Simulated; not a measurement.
# S2CuCs, PBE: a self-consistent calculation at fixed positions

Program: an electronic-structure code (development build), plane waves with its own PAW datasets. The cell is disordered. It was generated, and needn't be a real material.

## Input

Lengths are in Å, energies in eV and positions fractional. Keys for the starting density, mixing and convergence are left out.

```yaml
crystal:
  lattice:
    - [4.165394, 0.452863, -0.150174]
    - [0.112249, 5.300688, -0.809664]
    - [-0.09245, 0.027212, 4.837667]
  atoms:
    - { symbol: S, position: [0.297063, 0.188487, 0.862084] }
    - { symbol: S, position: [0.286291, 0.455303, 0.31393] }
    - { symbol: Cu, position: [0.682355, 0.483597, 0.760836] }
    - { symbol: Cs, position: [0.720865, 0.920307, 0.333268] }
kpoints:
  mp_grid: { grid: [4, 4, 4], shift: [0.0, 0.5, 0.5] }
magnetization:
  spin_polarized: false
scf:
  occupations: { method: fermi_dirac }
  lower_state_search: "off"
hamiltonian:
  pseudopotentials: { kind: paw }
  xc: pbe
basis:
  ecutwfc: 420
```

## Result

- Free energy: -14099.5428 eV per cell, -3524.8857 eV per atom (its zero depends on the PAW datasets)
- Energy extrapolated to zero smearing: -14099.5141 eV per cell
- Valence electrons: 40
- k-points at the start of the run: 32
- Spin: not polarised

Electrons near each atom are the smooth valence density's integral over a sphere (radii in Å: S 1.32, Cu 1.40, Cs 1.40). The spheres may overlap, only waves up to 11 Å⁻¹ are summed, and the values aren't ionic charges.

| Atom | Electrons |
|---|---|
| S 1 | 5.12 |
| S 2 | 5.14 |
| Cu 3 | 18.04 |
| Cs 4 | 6.74 |

Long-wave Fourier components of the smooth valence density, as its integral over the cell times exp(-iG·r), in electrons:

| h k l | d, Å | Re | Im |
|---|---|---|---|
| 0 1 0 | 5.263 | -14.5 | -4.49 |
| 0 0 1 | 4.784 | -0.60 | 11.2 |
| 1 0 0 | 4.153 | -9.65 | 12.1 |
| 0 1 -1 | 3.816 | -5.88 | 12.0 |
| 1 1 0 | 3.482 | 2.01 | -7.36 |
| 0 1 1 | 3.317 | 3.93 | -16.5 |
| 1 0 -1 | 3.193 | 10.8 | 4.24 |
| 1 0 1 | 3.082 | -11.6 | -6.95 |
| 1 -1 0 | 3.076 | 8.95 | -10.3 |
| 1 1 -1 | 2.995 | -17.1 | -10.3 |
| 1 1 1 | 2.664 | 15.3 | 4.09 |
| 1 -1 1 | 2.655 | 17.8 | 0.61 |
| 0 2 0 | 2.632 | 14.8 | 4.29 |
| 1 -1 -1 | 2.525 | -16.1 | -7.08 |

This state isn't known to be the ground state.
